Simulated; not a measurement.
# La4Sn4Te4, BLYP with spin-orbit coupling: a self-consistent calculation at fixed positions

Program: an electronic-structure code (development build), plane waves with its own PAW datasets. The cell is a known structure type with other elements put in, then strained and with its atoms displaced. It was generated, and needn't be a real material.

## Input

Lengths are in Å, energies in eV and positions fractional. Keys for the starting density, mixing and convergence are left out.

```yaml
crystal:
  lattice:
    - [7.638501, -0.058564, 0.034762]
    - [-0.031184, 4.078461, 0.006547]
    - [0.04569, 0.016161, 10.107847]
  atoms:
    - { symbol: La, position: [0.202535, 0.228011, 0.358987] }
    - { symbol: La, position: [0.284198, 0.751503, 0.843492] }
    - { symbol: La, position: [0.722007, 0.227078, 0.180214] }
    - { symbol: La, position: [0.802456, 0.734455, 0.648364] }
    - { symbol: Sn, position: [0.065496, 0.260012, 0.037643] }
    - { symbol: Sn, position: [0.422886, 0.791902, 0.528583] }
    - { symbol: Sn, position: [0.585887, 0.281144, 0.45509] }
    - { symbol: Sn, position: [0.928276, 0.716122, 0.969192] }
    - { symbol: Te, position: [0.115834, 0.24263, 0.658926] }
    - { symbol: Te, position: [0.392567, 0.713424, 0.14625] }
    - { symbol: Te, position: [0.585761, 0.24042, 0.853285] }
    - { symbol: Te, position: [0.913917, 0.754457, 0.345496] }
kpoints:
  mp_grid: { grid: [3, 5, 2], shift: [0.0, 0.5, 0.5] }
magnetization:
  noncollinear: true
  spin_orbit: true
scf:
  occupations: { method: fermi_dirac }
hamiltonian:
  pseudopotentials: { kind: paw_fr }
  xc: blyp
basis:
  ecutwfc: 420
```

## Result

- Free energy: -77271.6010 eV per cell, -6439.3001 eV per atom (its zero depends on the PAW datasets)
- Energy extrapolated to zero smearing: -77271.4719 eV per cell
- Valence electrons: 164
- k-points at the start of the run: 15
- Spin: spinor wavefunctions, with every site's spin moment under 0.01 μB

Electrons near each atom are the smooth valence density's integral over a sphere (radii in Å: La 1.40, Sn 1.40, Te 1.40). The spheres may overlap, only waves up to 11 Å⁻¹ are summed, and the values aren't ionic charges.

| Atom | Electrons |
|---|---|
| La 1 | 8.40 |
| La 2 | 8.41 |
| La 3 | 8.40 |
| La 4 | 8.30 |
| Sn 5 | 12.85 |
| Sn 6 | 12.72 |
| Sn 7 | 12.76 |
| Sn 8 | 12.84 |
| Te 9 | 14.39 |
| Te 10 | 14.28 |
| Te 11 | 14.29 |
| Te 12 | 14.44 |

Long-wave Fourier components of the smooth valence density, as its integral over the cell times exp(-iG·r), in electrons:

| h k l | d, Å | Re | Im |
|---|---|---|---|
| 0 0 1 | 10.107 | -0.74 | -2.06 |
| 1 0 0 | 7.638 | 2.48 | -2.80 |
| 1 0 1 | 6.120 | 14.4 | -2.04 |
| 1 0 -1 | 6.067 | 7.61 | 0.78 |
| 0 0 2 | 5.054 | 12.3 | 2.82 |
| 1 0 2 | 4.232 | -13.0 | -2.59 |
| 1 0 -2 | 4.197 | 11.1 | 2.07 |
| 0 1 0 | 4.078 | -2.04 | -0.58 |
| 2 0 0 | 3.819 | 17.8 | 0.43 |
| 0 1 1 | 3.786 | 4.72 | 2.16 |
| 0 1 -1 | 3.777 | -14.1 | -1.36 |
| 1 -1 0 | 3.620 | -1.99 | -3.30 |
| 2 0 1 | 3.583 | 22.1 | 1.33 |
| 1 1 0 | 3.575 | -0.03 | 0.27 |

This state isn't known to be the ground state.
